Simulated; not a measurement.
# Br2Pt4, r2SCAN: a self-consistent calculation at fixed positions

Program: an electronic-structure code (development build), plane waves with its own PAW datasets. The cell is a known structure type with other elements put in, at an estimated volume, with no exact symmetry. It was generated, and needn't be a real material.

## Input

Lengths are in Å, energies in eV and positions fractional. Keys for the starting density, mixing and convergence are left out.

```yaml
crystal:
  lattice:
    - [-0.04954395, 3.84457732, 3.83000961]
    - [3.71705858, 0.16994027, 3.61052639]
    - [3.85205151, 3.76008703, 0.03494734]
  atoms:
    - { symbol: Br, position: [0.980452, 0.005681, 0.969639] }
    - { symbol: Br, position: [0.282458, 0.252049, 0.228467] }
    - { symbol: Pt, position: [0.632872, 0.62904, 0.635549] }
    - { symbol: Pt, position: [0.172876, 0.639994, 0.598489] }
    - { symbol: Pt, position: [0.608866, 0.608742, 0.11069] }
    - { symbol: Pt, position: [0.631635, 0.122226, 0.632332] }
kpoints:
  mp_grid: { grid: [4, 5, 4], shift: [0.0, 0.5, 0.0] }
magnetization:
  spin_polarized: false
scf:
  occupations: { method: fermi_dirac, width: 0.0844 }
  lower_state_search: "off"
hamiltonian:
  pseudopotentials: { kind: paw }
  xc: r2scan
basis:
  ecutwfc: 500
```

## Result

- Free energy: -55727.5806 eV per cell, -9287.9301 eV per atom (its zero depends on the PAW datasets)
- Energy extrapolated to zero smearing: -55727.5066 eV per cell
- Valence electrons: 86
- k-points at the start of the run: 42
- Spin: not polarised

Electrons near each atom are the smooth valence density's integral over a sphere (radii in Å: Br 1.40, Pt 1.40). The spheres may overlap, only waves up to 11 Å⁻¹ are summed, and the values aren't ionic charges.

| Atom | Electrons |
|---|---|
| Br 1 | 6.04 |
| Br 2 | 6.05 |
| Pt 3 | 17.15 |
| Pt 4 | 17.05 |
| Pt 5 | 17.19 |
| Pt 6 | 17.23 |

Long-wave Fourier components of the smooth valence density, as its integral over the cell times exp(-iG·r), in electrons:

| h k l | d, Å | Re | Im |
|---|---|---|---|
| 1 0 0 | 4.457 | -19.8 | 13.3 |
| 1 1 1 | 4.380 | -13.1 | -14.8 |
| 0 0 1 | 4.319 | -14.2 | 16.3 |
| 0 1 0 | 4.118 | -14.5 | 14.9 |
| 0 1 1 | 3.805 | -2.37 | 0.00 |
| 1 0 1 | 3.710 | -3.49 | 1.17 |
| 1 1 0 | 3.693 | 6.90 | 0.47 |
| 1 0 -1 | 2.719 | 5.36 | 3.71 |
| 2 1 1 | 2.713 | 4.99 | 9.81 |
| 1 1 2 | 2.691 | 5.01 | -2.18 |
| 1 -1 0 | 2.623 | 4.29 | 2.28 |
| 1 2 1 | 2.586 | 2.97 | 2.98 |
| 0 1 -1 | 2.531 | 3.51 | -3.34 |
| 0 1 2 | 2.316 | 9.52 | 15.3 |

This state isn't known to be the ground state.
